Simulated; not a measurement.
# Ta6Sb2, r2SCAN: a self-consistent calculation at fixed positions

Program: an electronic-structure code (development build), plane waves with its own PAW datasets. The cell matches entry 1538657 of the Crystallography Open Database, at 1.034 times its volume per atom.

## Input

Lengths are in Å, energies in eV and positions fractional. Keys for the starting density, mixing and convergence are left out.

```yaml
crystal:
  lattice:
    - [5.32387684, 0.0, 0.0]
    - [0.0, 5.32387684, 0.0]
    - [0.0, 0.0, 5.32387684]
  atoms:
    - { symbol: Ta, position: [0.25, 0.0, 0.5] }
    - { symbol: Ta, position: [0.5, 0.75, 0.0] }
    - { symbol: Ta, position: [0.75, 0.0, 0.5] }
    - { symbol: Ta, position: [0.5, 0.25, 0.0] }
    - { symbol: Ta, position: [0.0, 0.5, 0.75] }
    - { symbol: Ta, position: [0.0, 0.5, 0.25] }
    - { symbol: Sb, position: [0.0, 0.0, 0.0] }
    - { symbol: Sb, position: [0.5, 0.5, 0.5] }
kpoints:
  mp_grid: { grid: [4, 4, 4], shift: [0.5, 0.5, 0.5] }
magnetization:
  spin_polarized: false
scf:
  occupations: { method: fermi_dirac }
  lower_state_search: "off"
hamiltonian:
  pseudopotentials: { kind: paw }
  xc: r2scan
basis:
  ecutwfc: 500
```

## Result

- Free energy: -72665.4502 eV per cell, -9083.1813 eV per atom (its zero depends on the PAW datasets)
- Energy extrapolated to zero smearing: -72665.4035 eV per cell
- Valence electrons: 108
- k-points at the start of the run: 4
- Spin: not polarised

Electrons near each atom are the smooth valence density's integral over a sphere (radii in Å: Ta 1.40, Sb 1.40). The spheres may overlap, only waves up to 11 Å⁻¹ are summed, and the values aren't ionic charges.

| Atom | Electrons |
|---|---|
| Ta 1 | 11.28 |
| Ta 2 | 11.28 |
| Ta 3 | 11.28 |
| Ta 4 | 11.28 |
| Ta 5 | 11.28 |
| Ta 6 | 11.28 |
| Sb 7 | 13.37 |
| Sb 8 | 13.37 |

Long-wave Fourier components of the smooth valence density, as its integral over the cell times exp(-iG·r), in electrons:

| h k l | d, Å | Re | Im |
|---|---|---|---|
| 0 1 1 | 3.764 | 4.23 | 0.00 |
| 0 1 -1 | 3.764 | 4.23 | 0.00 |
| 1 0 1 | 3.764 | 4.23 | 0.00 |
| 1 0 -1 | 3.764 | 4.23 | 0.00 |
| 1 1 0 | 3.764 | 4.23 | 0.00 |
| 1 -1 0 | 3.764 | 4.23 | 0.00 |
| 0 0 2 | 2.662 | 27.4 | 0.00 |
| 0 2 0 | 2.662 | 27.4 | 0.00 |
| 2 0 0 | 2.662 | 27.4 | 0.00 |
| 0 1 2 | 2.381 | 18.7 | 0.00 |
| 0 1 -2 | 2.381 | 18.7 | 0.00 |
| 0 2 1 | 2.381 | -18.7 | 0.00 |
| 0 2 -1 | 2.381 | -18.7 | 0.00 |
| 1 0 2 | 2.381 | -18.7 | 0.00 |

This state isn't known to be the ground state.
